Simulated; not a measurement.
# GeCs2O6, HSE06: a self-consistent calculation at fixed positions

Program: an electronic-structure code (development build), plane waves with its own PAW datasets. The cell is a known structure type with other elements put in, at an estimated volume. It was generated, and needn't be a real material.

## Input

Lengths are in Å, energies in eV and positions fractional. Keys for the starting density, mixing and convergence are left out.

```yaml
crystal:
  lattice:
    - [0.0, 4.268526, 4.268526]
    - [4.268526, 0.0, 4.268526]
    - [4.268526, 4.268526, 0.0]
  atoms:
    - { symbol: Ge, position: [0.0, 0.0, 0.0] }
    - { symbol: Cs, position: [0.25, 0.25, 0.25] }
    - { symbol: Cs, position: [0.75, 0.75, 0.75] }
    - { symbol: O, position: [0.8, 0.2, 0.2] }
    - { symbol: O, position: [0.2, 0.8, 0.2] }
    - { symbol: O, position: [0.2, 0.8, 0.8] }
    - { symbol: O, position: [0.8, 0.2, 0.8] }
    - { symbol: O, position: [0.2, 0.2, 0.8] }
    - { symbol: O, position: [0.8, 0.8, 0.2] }
kpoints:
  mp_grid: { grid: [2, 2, 2], shift: [0, 0, 0] }
magnetization:
  spin_polarized: false
scf:
  occupations: { method: fermi_dirac }
hamiltonian:
  pseudopotentials: { kind: paw }
  xc: hse06
basis:
  ecutwfc: 420
```

## Result

The hybrid ran on the mesh above. Its free energy and density were then corrected to a 4×4×4 mesh, by adding the change that a PBE run showed between the two meshes.

- Free energy: -19032.2734 eV per cell, -2114.6970 eV per atom (its zero depends on the PAW datasets)
- Valence electrons: 68
- k-points at the start of the run: 3
- Spin: not polarised

Electrons near each atom are the smooth valence density's integral over a sphere (radii in Å: Ge 1.40, Cs 1.40, O 0.95). The spheres may overlap, only waves up to 11 Å⁻¹ are summed, and the values aren't ionic charges.

| Atom | Electrons |
|---|---|
| Ge 1 | 17.65 |
| Cs 2 | 6.76 |
| Cs 3 | 6.76 |
| O 4 | 5.54 |
| O 5 | 5.54 |
| O 6 | 5.54 |
| O 7 | 5.54 |
| O 8 | 5.54 |
| O 9 | 5.54 |

Long-wave Fourier components of the smooth valence density, as its integral over the cell times exp(-iG·r), in electrons:

| h k l | d, Å | Re | Im |
|---|---|---|---|
| 0 0 1 | 4.929 | 21.6 | 0.00 |
| 0 1 0 | 4.929 | 21.6 | 0.00 |
| 1 0 0 | 4.929 | 21.6 | 0.00 |
| 1 1 1 | 4.929 | 21.6 | 0.00 |
| 0 1 1 | 4.269 | 13.5 | 0.00 |
| 1 0 1 | 4.269 | 13.5 | 0.00 |
| 1 1 0 | 4.269 | 13.5 | 0.00 |
| 0 1 -1 | 3.018 | 10.3 | 0.00 |
| 1 0 -1 | 3.018 | 10.3 | 0.00 |
| 1 1 2 | 3.018 | 10.3 | 0.00 |
| 1 2 1 | 3.018 | 10.3 | 0.00 |
| 1 -1 0 | 3.018 | 10.3 | 0.00 |
| 2 1 1 | 3.018 | 10.3 | 0.00 |
| 0 1 2 | 2.574 | 7.33 | 0.00 |

This state isn't known to be the ground state.
